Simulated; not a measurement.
# Br4Be2, r2SCAN: a self-consistent calculation at fixed positions

Program: an electronic-structure code (development build), plane waves with its own PAW datasets. The cell is a known structure type with other elements put in, at an estimated volume. It was generated, and needn't be a real material.

## Input

Lengths are in Å, energies in eV and positions fractional. Keys for the starting density, mixing and convergence are left out.

```yaml
crystal:
  lattice:
    - [0.0, 0.0, 5.54708]
    - [5.537889, 0.0, 0.0]
    - [2.768944, 5.20056, -2.77354]
  atoms:
    - { symbol: Br, position: [0.11811, 0.1032, 0.23622] }
    - { symbol: Br, position: [0.88189, 0.8968, 0.76378] }
    - { symbol: Br, position: [0.38189, 0.33942, 0.76378] }
    - { symbol: Br, position: [0.61811, 0.66058, 0.23622] }
    - { symbol: Be, position: [0.25, 0.0, 0.0] }
    - { symbol: Be, position: [0.75, 0.0, 0.0] }
kpoints:
  mp_grid: { grid: [4, 4, 4], shift: [0.0, 0.0, 0.5] }
magnetization:
  spin_polarized: false
scf:
  occupations: { method: fermi_dirac }
  lower_state_search: "off"
hamiltonian:
  pseudopotentials: { kind: paw }
  xc: r2scan
basis:
  ecutwfc: 500
```

## Result

- Free energy: -11365.0026 eV per cell, -1894.1671 eV per atom (its zero depends on the PAW datasets)
- Energy extrapolated to zero smearing: -11365.0026 eV per cell
- Valence electrons: 32
- k-points at the start of the run: 17
- Spin: not polarised

Electrons near each atom are the smooth valence density's integral over a sphere (radii in Å: Br 1.40, Be 1.31). The spheres may overlap, only waves up to 11 Å⁻¹ are summed, and the values aren't ionic charges.

| Atom | Electrons |
|---|---|
| Br 1 | 6.18 |
| Br 2 | 6.18 |
| Br 3 | 6.18 |
| Br 4 | 6.18 |
| Be 5 | 2.04 |
| Be 6 | 2.04 |

Long-wave Fourier components of the smooth valence density, as its integral over the cell times exp(-iG·r), in electrons:

| h k l | d, Å | Re | Im |
|---|---|---|---|
| 0 0 1 | 5.201 | 4.23 | 0.00 |
| 0 1 0 | 4.888 | 4.85 | 0.00 |
| 0 1 1 | 4.888 | 4.85 | 0.00 |
| 1 1 1 | 3.130 | -12.1 | 0.00 |
| 1 1 -1 | 3.130 | 12.1 | 0.00 |
| 1 -1 0 | 3.130 | 12.1 | 0.00 |
| 1 -1 -2 | 3.130 | -12.1 | 0.00 |
| 0 1 2 | 2.939 | -0.52 | 0.00 |
| 0 1 -1 | 2.939 | -0.52 | 0.00 |
| 2 0 -1 | 2.773 | 9.19 | 0.00 |
| 0 2 1 | 2.769 | -8.18 | 0.00 |
| 0 0 2 | 2.600 | -7.53 | 0.00 |
| 2 0 0 | 2.447 | 0.26 | 0.00 |
| 2 0 -2 | 2.447 | 0.26 | 0.00 |

This state isn't known to be the ground state.
